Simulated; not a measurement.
# W3Se4, a composed functional: a self-consistent calculation at fixed positions

Program: an electronic-structure code (development build), plane waves with its own PAW datasets. The cell is a known structure type with other elements put in, then strained and with its atoms displaced. It was generated, and needn't be a real material.

## Input

Lengths are in Å, energies in eV and positions fractional. Keys for the starting density, mixing and convergence are left out.

```yaml
crystal:
  lattice:
    - [0.003614, 3.783996, -0.002796]
    - [6.612559, 0.006312, -0.002402]
    - [-3.101309, 1.893579, -6.151052]
  atoms:
    - { symbol: W, position: [0.533767, 0.483416, 0.992211] }
    - { symbol: W, position: [0.278087, 0.747293, 0.50068] }
    - { symbol: W, position: [0.79471, 0.192142, 0.478873] }
    - { symbol: Se, position: [0.864508, 0.484887, 0.248767] }
    - { symbol: Se, position: [0.117314, 0.511056, 0.730385] }
    - { symbol: Se, position: [0.371663, 0.944033, 0.23698] }
    - { symbol: Se, position: [0.607043, 0.071441, 0.779665] }
kpoints:
  mp_grid: { grid: [5, 3, 3], shift: [0.0, 0.0, 0.0] }
magnetization:
  spin_polarized: false
scf:
  occupations: { method: fermi_dirac }
  lower_state_search: "off"
hamiltonian:
  pseudopotentials: { kind: paw }
  xc: { exchange: r2scan, correlation: pbe }
basis:
  ecutwfc: 500
```

## Result

- Free energy: -53093.3571 eV per cell, -7584.7653 eV per atom (its zero depends on the PAW datasets)
- Energy extrapolated to zero smearing: -53093.2407 eV per cell
- Valence electrons: 106
- k-points at the start of the run: 23
- Spin: not polarised

Electrons near each atom are the smooth valence density's integral over a sphere (radii in Å: W 1.40, Se 1.40). The spheres may overlap, only waves up to 11 Å⁻¹ are summed, and the values aren't ionic charges.

| Atom | Electrons |
|---|---|
| W 1 | 12.39 |
| W 2 | 12.14 |
| W 3 | 12.22 |
| Se 4 | 15.34 |
| Se 5 | 15.24 |
| Se 6 | 15.25 |
| Se 7 | 15.23 |

Long-wave Fourier components of the smooth valence density, as its integral over the cell times exp(-iG·r), in electrons:

| h k l | d, Å | Re | Im |
|---|---|---|---|
| 0 0 1 | 6.151 | -9.39 | -1.23 |
| 0 1 0 | 5.905 | -9.72 | -2.09 |
| 0 1 -1 | 5.742 | -17.4 | -1.18 |
| 1 0 1 | 3.618 | -10.8 | 3.17 |
| 1 0 0 | 3.615 | -8.60 | 1.47 |
| 0 1 1 | 3.538 | -0.93 | -3.65 |
| 0 1 -2 | 3.433 | -8.04 | -4.08 |
| 0 2 -1 | 3.304 | 3.32 | 7.05 |
| 1 1 0 | 3.287 | -0.27 | -2.74 |
| 1 -1 1 | 3.281 | -1.73 | -9.93 |
| 0 0 2 | 3.075 | -20.8 | 2.07 |
| 0 2 0 | 2.952 | 30.6 | -4.49 |
| 1 1 1 | 2.920 | -42.5 | -2.19 |
| 1 -1 0 | 2.914 | -41.8 | 0.37 |

This state isn't known to be the ground state.
